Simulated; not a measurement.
# HoK3O8V2, RPBE: a self-consistent calculation at fixed positions

Program: an electronic-structure code (development build), plane waves with its own PAW datasets. The cell is strained, with displaced atoms. It was generated, and needn't be a real material.

## Input

Lengths are in Å, energies in eV and positions fractional. Keys for the starting density, mixing and convergence are left out.

```yaml
crystal:
  lattice:
    - [6.02695545, 0.01613461, -0.00669184]
    - [-2.99950473, 5.24545438, -0.03943903]
    - [-0.00866433, -0.06396604, 7.76122271]
  atoms:
    - { symbol: Ho, position: [0.01676459, 0.01318925, 0.50283795] }
    - { symbol: K, position: [0.66767628, 0.32624633, 0.70664199] }
    - { symbol: K, position: [0.34752227, 0.67630041, 0.30033142] }
    - { symbol: O, position: [0.67463308, 0.34541161, 0.04157416] }
    - { symbol: O, position: [0.32949926, 0.64911308, 0.96433576] }
    - { symbol: V, position: [0.66447175, 0.3350937, 0.25386437] }
    - { symbol: V, position: [0.34287506, 0.66854358, 0.75007189] }
    - { symbol: K, position: [0.98865744, 0.00658921, 0.00235821] }
    - { symbol: O, position: [0.17849119, 0.35912611, 0.68460442] }
    - { symbol: O, position: [0.66621669, 0.82911876, 0.67016151] }
    - { symbol: O, position: [0.17905495, 0.82144447, 0.67239224] }
    - { symbol: O, position: [0.34220137, 0.16955667, 0.33074105] }
    - { symbol: O, position: [0.81608716, 0.65241581, 0.31380871] }
    - { symbol: O, position: [0.83675175, 0.18330993, 0.32792575] }
kpoints:
  mp_grid: { grid: [4, 4, 3], shift: [0.0, 0.0, 0.5] }
magnetization:
  spin_polarized: false
scf:
  occupations: { method: fermi_dirac }
  lower_state_search: "off"
hamiltonian:
  pseudopotentials: { kind: paw }
  xc: rpbe
basis:
  ecutwfc: 420
```

## Result

- Free energy: -26357.0062 eV per cell, -1882.6433 eV per atom (its zero depends on the PAW datasets)
- Energy extrapolated to zero smearing: -26356.6086 eV per cell
- Valence electrons: 122
- k-points at the start of the run: 26
- Spin: not polarised

Electrons near each atom are the smooth valence density's integral over a sphere (radii in Å: Ho 1.40, K 1.40, O 0.95, V 1.40). The spheres may overlap, only waves up to 11 Å⁻¹ are summed, and the values aren't ionic charges.

| Atom | Electrons |
|---|---|
| Ho 1 | 18.99 |
| K 2 | 7.85 |
| K 3 | 7.85 |
| O 4 | 5.70 |
| O 5 | 5.69 |
| V 6 | 14.54 |
| V 7 | 14.61 |
| K 8 | 7.79 |
| O 9 | 5.75 |
| O 10 | 5.68 |
| O 11 | 5.70 |
| O 12 | 5.71 |
| O 13 | 5.71 |
| O 14 | 5.69 |

Long-wave Fourier components of the smooth valence density, as the integral over the cell of the density times exp(-iG·r), in electrons:

| h k l | d, Å | Re | Im |
|---|---|---|---|
| 0 0 1 | 7.760 | -20.5 | 0.10 |
| 0 1 0 | 5.253 | 4.23 | -1.45 |
| 1 0 0 | 5.240 | 4.38 | -0.66 |
| 1 -1 0 | 5.216 | 6.31 | 1.32 |
| 0 1 -1 | 4.383 | 1.22 | 0.80 |
| 1 0 -1 | 4.363 | -32.0 | 1.94 |
| 1 -1 1 | 4.341 | -32.6 | 0.63 |
| 1 0 1 | 4.322 | 4.03 | 2.44 |
| 0 1 1 | 4.317 | -33.4 | 1.15 |
| 1 -1 -1 | 4.316 | 4.36 | 1.42 |
| 0 0 2 | 3.880 | -16.7 | -0.19 |
| 0 1 -2 | 3.146 | 25.9 | -0.74 |
| 1 0 -2 | 3.133 | 24.0 | -0.70 |
| 1 -1 2 | 3.123 | 23.3 | 0.04 |

This state isn't known to be the ground state. Spin polarisation was switched off, and a magnetic state may lie much lower.
